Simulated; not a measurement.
# I6Tl2Pb2, a composed functional: a self-consistent calculation at fixed positions

Program: an electronic-structure code (development build), plane waves with its own PAW datasets. The cell is strained, with displaced atoms. It was generated, and needn't be a real material.

## Input

Lengths are in Å, energies in eV and positions fractional. Keys for the starting density, mixing and convergence are left out.

```yaml
crystal:
  lattice:
    - [4.642665, 0.020167, -0.018766]
    - [2.28888, -7.457784, -0.013386]
    - [0.04811, -0.006377, -12.055518]
  atoms:
    - { symbol: I, position: [0.926328, 0.141543, 0.750019] }
    - { symbol: I, position: [0.036628, 0.867768, 0.252254] }
    - { symbol: Tl, position: [0.268632, 0.487544, 0.757426] }
    - { symbol: Tl, position: [0.767147, 0.490854, 0.251806] }
    - { symbol: I, position: [0.657178, 0.706803, 0.944199] }
    - { symbol: I, position: [0.347537, 0.288286, 0.44957] }
    - { symbol: I, position: [0.388235, 0.2703, 0.053894] }
    - { symbol: I, position: [0.648931, 0.714567, 0.563657] }
    - { symbol: Pb, position: [0.001874, 0.993607, 0.999264] }
    - { symbol: Pb, position: [0.013799, 0.003441, 0.495826] }
kpoints:
  mp_grid: { grid: [4, 3, 2], shift: [0.5, 0.0, 0.0] }
magnetization:
  spin_polarized: false
scf:
  occupations: { method: fermi_dirac }
  lower_state_search: "off"
hamiltonian:
  pseudopotentials: { kind: paw }
  xc: { exchange: { slater: 0.83, rpbe: 0.17 }, correlation: pbe }
basis:
  ecutwfc: 420
```

## Result

- Free energy: -89398.8161 eV per cell, -8939.8816 eV per atom (its zero depends on the PAW datasets)
- Energy extrapolated to zero smearing: -89398.8161 eV per cell
- Valence electrons: 156
- k-points at the start of the run: 12
- Spin: not polarised

Electrons near each atom are the smooth valence density's integral over a sphere (radii in Å: I 1.40, Tl 1.40, Pb 1.40). The spheres may overlap, only waves up to 11 Å⁻¹ are summed, and the values aren't ionic charges.

| Atom | Electrons |
|---|---|
| I 1 | 15.03 |
| I 2 | 15.04 |
| Tl 3 | 11.09 |
| Tl 4 | 11.08 |
| I 5 | 15.02 |
| I 6 | 15.03 |
| I 7 | 15.03 |
| I 8 | 15.02 |
| Pb 9 | 11.83 |
| Pb 10 | 11.83 |

Long-wave Fourier components of the smooth valence density, as the integral over the cell of the density times exp(-iG·r), in electrons:

| h k l | d, Å | Re | Im |
|---|---|---|---|
| 0 0 1 | 12.055 | 0.39 | 1.19 |
| 0 1 0 | 7.468 | 8.71 | -2.26 |
| 0 1 1 | 6.351 | 3.13 | -1.40 |
| 0 1 -1 | 6.345 | -2.45 | 2.25 |
| 0 0 2 | 6.028 | 16.9 | 0.80 |
| 0 1 2 | 4.693 | 13.8 | -1.09 |
| 0 1 -2 | 4.688 | 13.3 | 1.40 |
| 1 0 0 | 4.444 | 11.7 | 4.20 |
| 1 1 0 | 4.422 | 9.55 | 2.26 |
| 1 0 1 | 4.180 | -6.29 | -0.15 |
| 1 1 1 | 4.162 | 9.11 | 3.02 |
| 1 0 -1 | 4.160 | 2.22 | 5.95 |
| 1 1 -1 | 4.141 | -6.74 | 2.06 |
| 0 0 3 | 4.018 | 0.61 | 1.14 |

This state isn't known to be the ground state.
